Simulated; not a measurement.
# GaF6Rb2, r2SCAN: a self-consistent calculation at fixed positions

Program: an electronic-structure code (development build), plane waves with its own PAW datasets. The cell is a known structure type with other elements put in, at an estimated volume. It was generated, and needn't be a real material.

## Input

Lengths are in Å, energies in eV and positions fractional. Keys for the starting density, mixing and convergence are left out.

```yaml
crystal:
  lattice:
    - [3.137153, 5.433704, 0.0]
    - [-3.137153, 5.433704, 0.0]
    - [0.0, 0.0, 4.929319]
  atoms:
    - { symbol: Ga, position: [0.0, 0.0, 0.0] }
    - { symbol: F, position: [0.136, 0.728, 0.2] }
    - { symbol: F, position: [0.136, 0.136, 0.2] }
    - { symbol: F, position: [0.728, 0.136, 0.2] }
    - { symbol: F, position: [0.864, 0.272, 0.8] }
    - { symbol: F, position: [0.272, 0.864, 0.8] }
    - { symbol: F, position: [0.864, 0.864, 0.8] }
    - { symbol: Rb, position: [0.33333, 0.33334, 0.69] }
    - { symbol: Rb, position: [0.66667, 0.66666, 0.31] }
kpoints:
  mp_grid: { grid: [4, 4, 4], shift: [0.0, 0.0, 0.5] }
magnetization:
  spin_polarized: false
scf:
  occupations: { method: fermi_dirac }
  lower_state_search: "off"
hamiltonian:
  pseudopotentials: { kind: paw }
  xc: r2scan
basis:
  ecutwfc: 500
```

## Result

- Free energy: -15210.0632 eV per cell, -1690.0070 eV per atom (its zero depends on the PAW datasets)
- Energy extrapolated to zero smearing: -15209.9117 eV per cell
- Valence electrons: 73
- k-points at the start of the run: 10
- Spin: not polarised

Electrons near each atom are the smooth valence density's integral over a sphere (radii in Å: Ga 1.40, F 0.96, Rb 1.40). The spheres may overlap, only waves up to 11 Å⁻¹ are summed, and the values aren't ionic charges.

| Atom | Electrons |
|---|---|
| Ga 1 | 15.00 |
| F 2 | 6.73 |
| F 3 | 6.73 |
| F 4 | 6.73 |
| F 5 | 6.73 |
| F 6 | 6.73 |
| F 7 | 6.73 |
| Rb 8 | 7.41 |
| Rb 9 | 7.41 |

Long-wave Fourier components of the smooth valence density, as its integral over the cell times exp(-iG·r), in electrons:

| h k l | d, Å | Re | Im |
|---|---|---|---|
| 0 1 0 | 5.434 | 19.9 | 0.00 |
| 1 0 0 | 5.434 | 19.9 | 0.00 |
| 1 1 0 | 5.434 | 19.9 | 0.00 |
| 0 0 1 | 4.929 | 18.1 | 0.00 |
| 0 1 1 | 3.651 | 18.3 | 0.00 |
| 0 1 -1 | 3.651 | 13.6 | 0.00 |
| 1 0 1 | 3.651 | 18.3 | 0.00 |
| 1 0 -1 | 3.651 | 13.6 | 0.00 |
| 1 1 1 | 3.651 | 13.6 | 0.00 |
| 1 1 -1 | 3.651 | 18.3 | 0.00 |
| 1 2 0 | 3.137 | 10.3 | 0.00 |
| 1 -1 0 | 3.137 | 10.3 | 0.00 |
| 2 1 0 | 3.137 | 10.3 | 0.00 |
| 0 2 0 | 2.717 | -8.04 | 0.00 |

This state isn't known to be the ground state.
